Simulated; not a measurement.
# PbF2, BLYP: a self-consistent calculation at fixed positions

Program: an electronic-structure code (development build), plane waves with its own PAW datasets. The cell is a known structure type with other elements put in, at an estimated volume. It was generated, and needn't be a real material.

## Input

Lengths are in Å, energies in eV and positions fractional. Keys for the starting density, mixing and convergence are left out.

```yaml
crystal:
  lattice:
    - [3.527349, 0.0, 0.0]
    - [-1.763675, 3.054777, 0.0]
    - [0.0, 0.0, 5.402923]
  atoms:
    - { symbol: Pb, position: [0.0, 0.0, 0.0] }
    - { symbol: F, position: [0.33333, 0.66667, 0.265] }
    - { symbol: F, position: [0.66667, 0.33333, 0.735] }
kpoints:
  mp_grid: { grid: [6, 6, 4], shift: [0.0, 0.0, 0.5] }
magnetization:
  spin_polarized: false
scf:
  occupations: { method: gaussian, width: 0.1857 }
  lower_state_search: "off"
hamiltonian:
  pseudopotentials: { kind: paw }
  xc: blyp
basis:
  ecutwfc: 420
```

## Result

- Free energy: -13557.0647 eV per cell, -4519.0216 eV per atom (its zero depends on the PAW datasets)
- Energy extrapolated to zero smearing: -13557.0647 eV per cell
- Valence electrons: 28
- k-points at the start of the run: 20
- Spin: not polarised

Electrons near each atom are the smooth valence density's integral over a sphere (radii in Å: Pb 1.40, F 0.96). The spheres may overlap, only waves up to 11 Å⁻¹ are summed, and the values aren't ionic charges.

| Atom | Electrons |
|---|---|
| Pb 1 | 11.81 |
| F 2 | 6.65 |
| F 3 | 6.65 |

Long-wave Fourier components of the smooth valence density, as its integral over the cell times exp(-iG·r), in electrons:

| h k l | d, Å | Re | Im |
|---|---|---|---|
| 0 0 1 | 5.403 | 9.63 | 0.00 |
| 1 0 0 | 3.055 | 2.01 | 0.00 |
| 1 -1 0 | 3.055 | 2.01 | 0.00 |
| 0 1 0 | 3.055 | 2.01 | 0.00 |
| 0 0 2 | 2.701 | -3.40 | 0.00 |
| 1 0 1 | 2.659 | -1.81 | 0.00 |
| 1 0 -1 | 2.659 | 15.9 | 0.00 |
| 1 -1 1 | 2.659 | 15.9 | 0.00 |
| 1 -1 -1 | 2.659 | -1.81 | 0.00 |
| 0 1 1 | 2.659 | 15.9 | 0.00 |
| 0 1 -1 | 2.659 | -1.81 | 0.00 |
| 1 0 2 | 2.024 | 9.60 | 0.00 |
| 1 0 -2 | 2.024 | 7.20 | 0.00 |
| 1 -1 2 | 2.024 | 7.20 | 0.00 |

This state isn't known to be the ground state.
